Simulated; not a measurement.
# K2S2Rb2, a composed functional: a self-consistent calculation at fixed positions

Program: an electronic-structure code (development build), plane waves with its own PAW datasets. The cell is a known structure type with other elements put in, then strained and with its atoms displaced. It was generated, and needn't be a real material.

## Input

Lengths are in Å, energies in eV and positions fractional. Keys for the starting density, mixing and convergence are left out.

```yaml
crystal:
  lattice:
    - [4.767481, 0.011349, -0.001869]
    - [0.011349, 4.851616, -0.001616]
    - [-0.003065, -0.002651, 8.107055]
  atoms:
    - { symbol: K, position: [0.958615, 0.024516, 0.001122] }
    - { symbol: K, position: [0.52268, 0.538789, 0.038799] }
    - { symbol: S, position: [0.00088, 0.443726, 0.195313] }
    - { symbol: S, position: [0.556878, 0.949931, 0.826718] }
    - { symbol: Rb, position: [0.987201, 0.588339, 0.663931] }
    - { symbol: Rb, position: [0.542835, 0.044632, 0.352007] }
kpoints:
  mp_grid: { grid: [4, 4, 3], shift: [0.0, 0.5, 0.5] }
magnetization:
  spin_polarized: false
scf:
  occupations: { method: fermi_dirac, width: 0.0147 }
  lower_state_search: "off"
hamiltonian:
  pseudopotentials: { kind: paw }
  xc:
    exchange: { pbe: { weight: 1.0, kappa: 0.801, mu: 0.1745 } }
    correlation: { pbe: { weight: 1.0, beta: 0.0318 } }
basis:
  ecutwfc: 420
```

## Result

- Free energy: -11374.4250 eV per cell, -1895.7375 eV per atom (its zero depends on the PAW datasets)
- Energy extrapolated to zero smearing: -11374.4250 eV per cell
- Valence electrons: 48
- k-points at the start of the run: 24
- Spin: not polarised

Electrons near each atom are the smooth valence density's integral over a sphere (radii in Å: K 1.40, S 1.32, Rb 1.40). The spheres may overlap, only waves up to 11 Å⁻¹ are summed, and the values aren't ionic charges.

| Atom | Electrons |
|---|---|
| K 1 | 8.15 |
| K 2 | 8.06 |
| S 3 | 5.37 |
| S 4 | 5.40 |
| Rb 5 | 7.47 |
| Rb 6 | 7.46 |

Long-wave Fourier components of the smooth valence density, as the integral over the cell of the density times exp(-iG·r), in electrons:

| h k l | d, Å | Re | Im |
|---|---|---|---|
| 0 0 1 | 8.107 | 11.8 | -1.87 |
| 0 1 0 | 4.852 | 0.88 | 2.03 |
| 1 0 0 | 4.767 | 0.36 | 6.49 |
| 0 1 -1 | 4.164 | 6.13 | -0.17 |
| 0 1 1 | 4.162 | -6.01 | 0.22 |
| 1 0 -1 | 4.111 | 0.25 | -1.23 |
| 1 0 1 | 4.108 | -0.29 | 5.28 |
| 0 0 2 | 4.053 | 1.96 | -1.85 |
| 1 1 0 | 3.409 | -4.08 | 2.21 |
| 1 -1 0 | 3.393 | -3.66 | 3.12 |
| 1 1 -1 | 3.143 | 13.5 | -2.50 |
| 1 1 1 | 3.141 | 10.6 | -5.64 |
| 1 -1 -1 | 3.130 | 10.8 | 5.44 |
| 1 -1 1 | 3.129 | 14.1 | 4.87 |

This state isn't known to be the ground state.
